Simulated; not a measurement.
# TlBr, PBE: a self-consistent calculation at fixed positions

Program: an electronic-structure code (development build), plane waves with its own PAW datasets. The cell matches entry 9008793 of the Crystallography Open Database, at 1.023 times its volume per atom.

## Input

Lengths are in Å, energies in eV and positions fractional. Keys for the starting density, mixing and convergence are left out.

```yaml
crystal:
  lattice:
    - [4.000789, 0.0, 0.0]
    - [0.0, 4.000789, 0.0]
    - [0.0, 0.0, 4.000789]
  atoms:
    - { symbol: Tl, position: [0.0, 0.0, 0.0] }
    - { symbol: Br, position: [0.5, 0.5, 0.5] }
kpoints:
  mp_grid: { grid: [5, 5, 5], shift: [0.5, 0.5, 0.5] }
magnetization:
  spin_polarized: false
scf:
  occupations: { method: fermi_dirac }
  lower_state_search: "off"
hamiltonian:
  pseudopotentials: { kind: paw }
  xc: pbe
basis:
  ecutwfc: 420
```

## Result

- Free energy: -14229.0016 eV per cell, -7114.5008 eV per atom (its zero depends on the PAW datasets)
- Energy extrapolated to zero smearing: -14229.0016 eV per cell
- Valence electrons: 20
- k-points at the start of the run: 10
- Spin: not polarised

Electrons near each atom are the smooth valence density's integral over a sphere (radii in Å: Tl 1.40, Br 1.40). The spheres may overlap, only waves up to 11 Å⁻¹ are summed, and the values aren't ionic charges.

| Atom | Electrons |
|---|---|
| Tl 1 | 11.11 |
| Br 2 | 6.03 |

Long-wave Fourier components of the smooth valence density, as its integral over the cell times exp(-iG·r), in electrons:

| h k l | d, Å | Re | Im |
|---|---|---|---|
| 0 0 1 | 4.001 | 4.47 | 0.00 |
| 0 1 0 | 4.001 | 4.47 | 0.00 |
| 1 0 0 | 4.001 | 4.47 | 0.00 |
| 0 1 1 | 2.829 | 9.03 | 0.00 |
| 0 1 -1 | 2.829 | 9.03 | 0.00 |
| 1 0 1 | 2.829 | 9.03 | 0.00 |
| 1 0 -1 | 2.829 | 9.03 | 0.00 |
| 1 1 0 | 2.829 | 9.03 | 0.00 |
| 1 -1 0 | 2.829 | 9.03 | 0.00 |
| 1 1 1 | 2.310 | 3.57 | 0.00 |
| 1 1 -1 | 2.310 | 3.57 | 0.00 |
| 1 -1 1 | 2.310 | 3.57 | 0.00 |
| 1 -1 -1 | 2.310 | 3.57 | 0.00 |
| 0 0 2 | 2.000 | 4.57 | 0.00 |

This state isn't known to be the ground state.
